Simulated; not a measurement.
# Co6MgC4, r2SCAN: a self-consistent calculation at fixed positions

Program: an electronic-structure code (development build), plane waves with its own PAW datasets. The cell is a known structure type with other elements put in, then strained and with its atoms displaced. It was generated, and needn't be a real material.

## Input

Lengths are in Å, energies in eV and positions fractional. Keys for the starting density, mixing and convergence are left out.

```yaml
crystal:
  lattice:
    - [3.062534, 5.170077, 0.073896]
    - [-3.086753, 5.18406, 0.109919]
    - [-0.018423, 0.054275, 2.980379]
  atoms:
    - { symbol: Co, position: [0.535535, 0.927636, 0.014009] }
    - { symbol: Co, position: [0.933925, 0.543874, 0.01159] }
    - { symbol: Co, position: [0.528882, 0.549377, 0.994686] }
    - { symbol: Co, position: [0.191387, 0.625997, 0.471172] }
    - { symbol: Co, position: [0.596063, 0.187833, 0.489518] }
    - { symbol: Co, position: [0.202086, 0.188647, 0.52793] }
    - { symbol: Mg, position: [0.986154, 0.003225, 0.003342] }
    - { symbol: C, position: [0.795392, 0.371391, 0.488912] }
    - { symbol: C, position: [0.35558, 0.815555, 0.505099] }
    - { symbol: C, position: [0.824113, 0.820652, 0.499954] }
    - { symbol: C, position: [0.330437, 0.318449, 0.020139] }
kpoints:
  mp_grid: { grid: [4, 4, 6], shift: [0.5, 0.0, 0.5] }
magnetization:
  spin_polarized: false
scf:
  occupations: { method: cold, width: 0.0891 }
  lower_state_search: "off"
hamiltonian:
  pseudopotentials: { kind: paw }
  xc: r2scan
basis:
  ecutwfc: 500
```

## Result

- Free energy: -33717.4871 eV per cell, -3065.2261 eV per atom (its zero depends on the PAW datasets)
- Energy extrapolated to zero smearing: -33717.4874 eV per cell
- Valence electrons: 128
- k-points at the start of the run: 48
- Spin: not polarised

Electrons near each atom are the smooth valence density's integral over a sphere (radii in Å: Co 1.39, Mg 1.40, C 1.06). The spheres may overlap, only waves up to 11 Å⁻¹ are summed, and the values aren't ionic charges.

| Atom | Electrons |
|---|---|
| Co 1 | 17.66 |
| Co 2 | 17.50 |
| Co 3 | 17.64 |
| Co 4 | 17.87 |
| Co 5 | 17.90 |
| Co 6 | 17.75 |
| Mg 7 | 9.60 |
| C 8 | 3.75 |
| C 9 | 3.94 |
| C 10 | 3.89 |
| C 11 | 3.93 |

Long-wave Fourier components of the smooth valence density, as its integral over the cell times exp(-iG·r), in electrons:

| h k l | d, Å | Re | Im |
|---|---|---|---|
| 0 1 0 | 5.296 | -6.90 | -1.37 |
| 1 0 0 | 5.276 | -11.0 | -6.43 |
| 1 1 0 | 5.175 | -10.9 | 6.35 |
| 1 -1 0 | 3.075 | -9.37 | -1.43 |
| 1 2 0 | 3.014 | -9.41 | 4.36 |
| 2 1 0 | 3.003 | -8.07 | 0.83 |
| 0 0 1 | 2.979 | 2.70 | -3.05 |
| 0 2 0 | 2.648 | 12.5 | -25.9 |
| 2 0 0 | 2.638 | 17.4 | -18.8 |
| 0 1 1 | 2.629 | -4.22 | 22.7 |
| 1 1 1 | 2.623 | -2.15 | -21.0 |
| 1 0 1 | 2.603 | -3.77 | 21.4 |
| 2 2 0 | 2.587 | 15.5 | 17.6 |
| 1 0 -1 | 2.585 | -5.54 | 20.9 |

This state isn't known to be the ground state.
